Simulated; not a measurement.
# Si2Mn2Tb, PBE +U: a self-consistent calculation at fixed positions

Program: an electronic-structure code (development build), plane waves with its own PAW datasets. The cell is strained, with displaced atoms. It was generated, and needn't be a real material.

## Input

Lengths are in Å, energies in eV and positions fractional. Keys for the starting density, mixing and convergence are left out.

```yaml
crystal:
  lattice:
    - [0.033495, 3.969171, -0.048688]
    - [4.011596, 0.033495, -0.011934]
    - [2.03844, 2.066177, -4.919401]
  atoms:
    - { symbol: Si, position: [0.403185, 0.397531, 0.238933] }
    - { symbol: Si, position: [0.666808, 0.698204, 0.694094] }
    - { symbol: Mn, position: [0.800982, 0.234149, 0.49765], spin: 4.5 }
    - { symbol: Mn, position: [0.319573, 0.74468, 0.462269], spin: -4.5 }
    - { symbol: Tb, position: [0.945636, 0.914395, 0.010727], spin: 6.0 }
kpoints:
  mp_grid: { grid: [5, 5, 4], shift: [0.0, 0.0, 0.0] }
magnetization:
  spin_polarized: true
scf:
  occupations: { method: fermi_dirac }
hamiltonian:
  pseudopotentials: { kind: paw }
  xc: pbe
  hubbard:
    projectors: all-electron-ortho-atomic
    sites:
      - { species: Mn, l: d, u_eff: 2.87 }
      - { species: Tb, l: f, u_eff: 3.36 }
basis:
  ecutwfc: 420
```

## Result

- Free energy: -19008.6309 eV per cell, -3801.7262 eV per atom (its zero depends on the PAW datasets)
- Energy extrapolated to zero smearing: -19008.5886 eV per cell
- Valence electrons: 57
- k-points at the start of the run: 51
- Spin: collinear
- Total spin moment of the cell: about 6.0 μB

Electrons near each atom are the smooth valence density's integral over a sphere (radii in Å: Si 1.40, Mn 1.40, Tb 1.40). The spheres may overlap, only waves up to 11 Å⁻¹ are summed, and the values aren't ionic charges. The spin moments are the program's own, from other spheres that don't overlap.

| Atom | Electrons | Spin moment, μB |
|---|---|---|
| Si 1 | 4.04 | -0.01 |
| Si 2 | 4.23 | -0.01 |
| Mn 3 | 15.09 | 2.53 |
| Mn 4 | 15.06 | -2.70 |
| Tb 5 | 16.90 | 5.98 |

Long-wave Fourier components of the smooth valence density, as its integral over the cell times exp(-iG·r), in electrons:

| h k l | d, Å | Re | Im |
|---|---|---|---|
| 0 0 1 | 4.888 | -10.9 | -4.42 |
| 0 1 1 | 3.719 | 11.1 | 6.69 |
| 1 0 1 | 3.709 | 9.33 | 3.92 |
| 0 1 0 | 3.703 | 10.2 | 7.57 |
| 1 0 0 | 3.644 | 8.83 | 5.46 |
| 1 1 1 | 2.845 | -10.5 | 11.1 |
| 1 -1 0 | 2.798 | -5.55 | 6.66 |
| 1 0 2 | 2.550 | 13.9 | 2.00 |
| 0 1 2 | 2.537 | 6.84 | 2.81 |
| 0 1 -1 | 2.522 | 6.37 | 5.10 |
| 1 0 -1 | 2.487 | 12.5 | 2.01 |
| 1 1 2 | 2.483 | 25.1 | 5.47 |
| 0 0 2 | 2.444 | 25.5 | 2.67 |
| 1 -1 1 | 2.443 | 25.9 | -8.27 |

A later search on this cell and these settings reached a lower state, so the state above isn't the ground state. An open f shell has many self-consistent states, and a run often ends in a higher one.
